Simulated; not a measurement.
# Hg2W2O8, r2SCAN: a self-consistent calculation at fixed positions

Program: an electronic-structure code (development build), plane waves with its own PAW datasets. The cell is a crystal's, with a point defect. It was generated, and needn't be a real material.

## Input

Lengths are in Å, energies in eV and positions fractional. Keys for the starting density, mixing and convergence are left out.

```yaml
crystal:
  lattice:
    - [0.014598, 6.231749, 0.032759]
    - [5.80162, -3.10205, -0.026654]
    - [2.078303, -0.020862, -4.812341]
  atoms:
    - { symbol: Hg, position: [0.188581, 0.981501, 0.752191] }
    - { symbol: W, position: [0.808674, 0.962259, 0.256592] }
    - { symbol: W, position: [0.489713, 0.489175, 0.004833] }
    - { symbol: Hg, position: [0.007045, 0.516527, 0.494081] }
    - { symbol: O, position: [0.199692, 0.223275, 0.979932] }
    - { symbol: O, position: [0.003934, 0.802391, 0.532324] }
    - { symbol: O, position: [0.78576, 0.795269, 0.025781] }
    - { symbol: O, position: [0.992892, 0.180653, 0.468647] }
    - { symbol: O, position: [0.466261, 0.188474, 0.556196] }
    - { symbol: O, position: [0.237217, 0.778367, 0.963752] }
    - { symbol: O, position: [0.520073, 0.760123, 0.469716] }
    - { symbol: O, position: [0.731379, 0.212029, 0.030489] }
kpoints:
  mp_grid: { grid: [4, 4, 4], shift: [0.5, 0.5, 0.0] }
magnetization:
  spin_polarized: false
scf:
  occupations: { method: fermi_dirac }
  lower_state_search: "off"
hamiltonian:
  pseudopotentials: { kind: paw }
  xc: r2scan
basis:
  ecutwfc: 500
```

## Result

- Free energy: -52978.0255 eV per cell, -4414.8355 eV per atom (its zero depends on the PAW datasets)
- Energy extrapolated to zero smearing: -52977.9977 eV per cell
- Valence electrons: 116
- k-points at the start of the run: 32
- Spin: not polarised

Electrons near each atom are the smooth valence density's integral over a sphere (radii in Å: Hg 1.40, W 1.40, O 0.95). The spheres may overlap, only waves up to 11 Å⁻¹ are summed, and the values aren't ionic charges.

| Atom | Electrons |
|---|---|
| Hg 1 | 20.83 |
| W 2 | 13.28 |
| W 3 | 12.06 |
| Hg 4 | 18.56 |
| O 5 | 5.71 |
| O 6 | 5.81 |
| O 7 | 5.82 |
| O 8 | 5.63 |
| O 9 | 5.86 |
| O 10 | 6.11 |
| O 11 | 5.76 |
| O 12 | 5.57 |

Long-wave Fourier components of the smooth valence density, as the integral over the cell of the density times exp(-iG·r), in electrons:

| h k l | d, Å | Re | Im |
|---|---|---|---|
| 1 0 0 | 5.399 | 19.1 | -7.12 |
| 1 -1 0 | 5.359 | 7.68 | -7.96 |
| 0 1 0 | 5.329 | 10.8 | 5.86 |
| 0 0 1 | 4.809 | -5.99 | 5.81 |
| 0 1 1 | 4.594 | 4.71 | 3.92 |
| 1 -1 -1 | 4.022 | -5.59 | 2.39 |
| 1 0 1 | 3.993 | 4.13 | 1.35 |
| 1 0 -1 | 3.290 | -42.2 | -1.58 |
| 1 -1 1 | 3.256 | 41.8 | -0.69 |
| 1 1 1 | 3.138 | 36.3 | 5.45 |
| 1 -2 -1 | 3.136 | -40.2 | 3.59 |
| 2 -1 0 | 3.116 | -31.5 | -2.15 |
| 1 1 0 | 3.098 | 2.72 | 0.03 |
| 1 -2 0 | 3.075 | 12.2 | -6.50 |

This state isn't known to be the ground state.
